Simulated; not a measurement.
# Nb2MnBa3O9, r2SCAN: a self-consistent calculation at fixed positions

Program: an electronic-structure code (development build), plane waves with its own PAW datasets. The cell is strained, with displaced atoms. It was generated, and needn't be a real material.

## Input

Lengths are in Å, energies in eV and positions fractional. Keys for the starting density, mixing and convergence are left out.

```yaml
crystal:
  lattice:
    - [2.946556, 5.073215, 0.000495]
    - [-2.97295, 5.08846, 0.006224]
    - [-0.007041, 0.004768, 7.171129]
  atoms:
    - { symbol: Nb, position: [0.387413, 0.309536, 0.165465] }
    - { symbol: Nb, position: [0.623935, 0.68479, 0.827458] }
    - { symbol: Mn, position: [0.981155, 0.019789, 0.506702] }
    - { symbol: Ba, position: [0.928634, 0.017683, 0.00369] }
    - { symbol: Ba, position: [0.373456, 0.287094, 0.671462] }
    - { symbol: Ba, position: [0.655283, 0.658825, 0.301387] }
    - { symbol: O, position: [0.48635, 0.540409, 0.991791] }
    - { symbol: O, position: [0.967815, 0.455369, 0.99485] }
    - { symbol: O, position: [0.467688, 0.010338, 0.020304] }
    - { symbol: O, position: [0.19171, 0.172161, 0.312652] }
    - { symbol: O, position: [0.657603, 0.189245, 0.335702] }
    - { symbol: O, position: [0.106712, 0.648486, 0.349892] }
    - { symbol: O, position: [0.330188, 0.824288, 0.681887] }
    - { symbol: O, position: [0.812655, 0.867741, 0.692628] }
    - { symbol: O, position: [0.814861, 0.340099, 0.723846] }
kpoints:
  mp_grid: { grid: [4, 4, 3], shift: [0.0, 0.0, 0.0] }
magnetization:
  spin_polarized: false
scf:
  occupations: { method: cold, width: 0.0792 }
  lower_state_search: "off"
hamiltonian:
  pseudopotentials: { kind: paw }
  xc: r2scan
basis:
  ecutwfc: 500
```

## Result

- Free energy: -36055.9868 eV per cell, -2403.7325 eV per atom (its zero depends on the PAW datasets)
- Energy extrapolated to zero smearing: -36055.9866 eV per cell
- Valence electrons: 125
- k-points at the start of the run: 26
- Spin: not polarised

Electrons near each atom are the smooth valence density's integral over a sphere (radii in Å: Nb 1.40, Mn 1.40, Ba 1.40, O 0.95). The spheres may overlap, only waves up to 11 Å⁻¹ are summed, and the values aren't ionic charges.

| Atom | Electrons |
|---|---|
| Nb 1 | 11.93 |
| Nb 2 | 12.27 |
| Mn 3 | 14.23 |
| Ba 4 | 7.44 |
| Ba 5 | 7.40 |
| Ba 6 | 7.41 |
| O 7 | 5.86 |
| O 8 | 5.67 |
| O 9 | 5.82 |
| O 10 | 5.66 |
| O 11 | 5.79 |
| O 12 | 5.59 |
| O 13 | 5.77 |
| O 14 | 5.69 |
| O 15 | 5.73 |

Long-wave Fourier components of the smooth valence density, as its integral over the cell times exp(-iG·r), in electrons:

| h k l | d, Å | Re | Im |
|---|---|---|---|
| 0 0 1 | 7.171 | 2.05 | 1.22 |
| 0 1 0 | 5.126 | 6.05 | -5.01 |
| 1 0 0 | 5.103 | -4.30 | 6.50 |
| 1 1 0 | 5.081 | 4.74 | -0.77 |
| 0 1 1 | 4.175 | -28.7 | 2.17 |
| 0 1 -1 | 4.166 | -1.46 | -1.68 |
| 1 0 -1 | 4.160 | -5.81 | 2.28 |
| 1 0 1 | 4.156 | -28.7 | 1.65 |
| 1 1 1 | 4.148 | -0.10 | -1.07 |
| 1 1 -1 | 4.143 | -27.3 | -9.77 |
| 0 0 2 | 3.586 | -3.03 | 0.99 |
| 1 -1 0 | 2.960 | 17.1 | 0.94 |
| 1 2 0 | 2.946 | 19.3 | 5.00 |
| 0 1 2 | 2.941 | 2.90 | -6.53 |

This state isn't known to be the ground state.
